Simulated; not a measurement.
# Hg2P2O8Li2, a composed functional: a self-consistent calculation at fixed positions

Program: an electronic-structure code (development build), plane waves with its own PAW datasets. The cell is strained, with displaced atoms. It was generated, and needn't be a real material.

## Input

Lengths are in Å, energies in eV and positions fractional. Keys for the starting density, mixing and convergence are left out.

```yaml
crystal:
  lattice:
    - [4.668047, -0.049455, 0.095434]
    - [-0.049455, 4.27325, 0.000811]
    - [0.167231, 0.001421, 8.097587]
  atoms:
    - { symbol: Hg, position: [0.493278, 0.97981, 0.178101] }
    - { symbol: Hg, position: [0.981702, 0.523513, 0.841468] }
    - { symbol: P, position: [0.022649, 0.484122, 0.252642] }
    - { symbol: P, position: [0.517346, 0.971789, 0.745591] }
    - { symbol: O, position: [0.197025, 0.310512, 0.141114] }
    - { symbol: O, position: [0.321615, 0.818849, 0.868177] }
    - { symbol: O, position: [0.806008, 0.671149, 0.138055] }
    - { symbol: O, position: [0.679296, 0.190929, 0.856966] }
    - { symbol: O, position: [0.178614, 0.68046, 0.371906] }
    - { symbol: O, position: [0.709919, 0.832319, 0.649217] }
    - { symbol: O, position: [0.814881, 0.299889, 0.38398] }
    - { symbol: O, position: [0.31256, 0.185136, 0.648445] }
    - { symbol: Li, position: [0.488904, 0.491009, 0.506209] }
    - { symbol: Li, position: [0.011693, 0.996633, 0.494587] }
kpoints:
  mp_grid: { grid: [4, 4, 3], shift: [0.5, 0.0, 0.0] }
magnetization:
  spin_polarized: false
scf:
  occupations: { method: fermi_dirac }
  lower_state_search: "off"
hamiltonian:
  pseudopotentials: { kind: paw }
  xc: { exchange: r2scan, correlation: pbesol }
basis:
  ecutwfc: 500
```

## Result

- Free energy: -34181.2272 eV per cell, -2441.5162 eV per atom (its zero depends on the PAW datasets)
- Energy extrapolated to zero smearing: -34181.2272 eV per cell
- Valence electrons: 104
- k-points at the start of the run: 24
- Spin: not polarised

Electrons near each atom are the smooth valence density's integral over a sphere (radii in Å: Hg 1.40, P 1.39, O 0.95, Li 1.40). The spheres may overlap, only waves up to 11 Å⁻¹ are summed, and the values aren't ionic charges.

| Atom | Electrons |
|---|---|
| Hg 1 | 18.64 |
| Hg 2 | 18.69 |
| P 3 | 10.13 |
| P 4 | 11.59 |
| O 5 | 6.10 |
| O 6 | 6.05 |
| O 7 | 5.89 |
| O 8 | 6.03 |
| O 9 | 6.03 |
| O 10 | 6.23 |
| O 11 | 5.90 |
| O 12 | 5.94 |
| Li 13 | 3.44 |
| Li 14 | 3.89 |

Long-wave Fourier components of the smooth valence density, as its integral over the cell times exp(-iG·r), in electrons:

| h k l | d, Å | Re | Im |
|---|---|---|---|
| 0 0 1 | 8.092 | 12.2 | 0.19 |
| 1 0 0 | 4.664 | -0.09 | 1.11 |
| 0 1 0 | 4.272 | 0.59 | 3.32 |
| 1 0 1 | 4.115 | -3.60 | 9.65 |
| 0 0 2 | 4.046 | -22.3 | 2.36 |
| 1 0 -1 | 3.971 | 2.96 | -8.84 |
| 0 1 1 | 3.780 | -2.12 | -5.38 |
| 0 1 -1 | 3.777 | -1.43 | 10.9 |
| 1 -1 0 | 3.186 | -30.5 | -1.98 |
| 1 0 2 | 3.120 | 2.26 | 21.5 |
| 1 1 0 | 3.116 | -30.7 | -0.54 |
| 1 0 -2 | 2.996 | 5.23 | -21.5 |
| 1 -1 1 | 2.992 | -10.8 | -0.87 |
| 0 1 2 | 2.939 | -4.34 | -22.2 |

This state isn't known to be the ground state.
